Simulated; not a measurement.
# Ag2Sn2Dy2, PBE: a self-consistent calculation at fixed positions

Program: an electronic-structure code (development build), plane waves with its own PAW datasets. The cell matches entry 7209333 of the Crystallography Open Database, at 1.039 times its volume per atom.

## Input

Lengths are in Å, energies in eV and positions fractional. Keys for the starting density, mixing and convergence are left out.

```yaml
crystal:
  lattice:
    - [4.7431389, 0.0, 0.0]
    - [-2.37156945, 4.10768185, 0.0]
    - [0.0, 0.0, 7.43831135]
  atoms:
    - { symbol: Ag, position: [0.6667, 0.3333, 0.30797] }
    - { symbol: Ag, position: [0.3334, 0.6667, 0.80797] }
    - { symbol: Sn, position: [0.6667, 0.3333, 0.72] }
    - { symbol: Sn, position: [0.3334, 0.6667, 0.22] }
    - { symbol: Dy, position: [0.0, 0.0, 0.0] }
    - { symbol: Dy, position: [0.0, 0.0, 0.5] }
kpoints:
  mp_grid: { grid: [5, 5, 3], shift: [0.0, 0.0, 0.5] }
magnetization:
  spin_polarized: true
scf:
  occupations: { method: fermi_dirac, width: 0.1155 }
hamiltonian:
  pseudopotentials: { kind: paw }
  xc: pbe
basis:
  ecutwfc: 420
```

## Result

- Free energy: -48443.9139 eV per cell, -8073.9857 eV per atom (its zero depends on the PAW datasets)
- Energy extrapolated to zero smearing: -48443.7032 eV per cell
- Valence electrons: 106
- k-points at the start of the run: 24
- Spin: collinear
- Total spin moment of the cell: about 9.4 μB

Electrons near each atom are the smooth valence density's integral over a sphere (radii in Å: Ag 1.40, Sn 1.40, Dy 1.40). The spheres may overlap, only waves up to 11 Å⁻¹ are summed, and the values aren't ionic charges. The spin moments are the program's own, from other spheres that don't overlap.

| Atom | Electrons | Spin moment, μB |
|---|---|---|
| Ag 1 | 18.17 | 0.00 |
| Ag 2 | 18.17 | 0.00 |
| Sn 3 | 12.37 | -0.01 |
| Sn 4 | 12.37 | -0.01 |
| Dy 5 | 17.77 | 4.66 |
| Dy 6 | 17.77 | 4.66 |

Long-wave Fourier components of the smooth valence density, as its integral over the cell times exp(-iG·r), in electrons:

| h k l | d, Å | Re | Im |
|---|---|---|---|
| 0 1 0 | 4.108 | 4.83 | 0.00 |
| 1 0 0 | 4.108 | 4.82 | 0.01 |
| 1 -1 0 | 4.108 | 4.82 | 0.01 |
| 0 0 2 | 3.719 | -10.7 | 12.1 |
| 0 1 1 | 3.596 | -6.90 | 11.8 |
| 0 1 -1 | 3.596 | 6.90 | 11.8 |
| 1 0 1 | 3.596 | 6.89 | -11.8 |
| 1 0 -1 | 3.596 | -6.90 | -11.8 |
| 1 -1 1 | 3.596 | -6.89 | 11.8 |
| 1 -1 -1 | 3.596 | 6.90 | 11.8 |
| 0 1 2 | 2.757 | 39.4 | -5.05 |
| 0 1 -2 | 2.757 | 39.4 | 5.05 |
| 1 0 2 | 2.757 | 39.4 | -5.06 |
| 1 0 -2 | 2.757 | 39.4 | 5.05 |

This state isn't known to be the ground state. An open f shell has many self-consistent states, and a run often ends in a higher one.
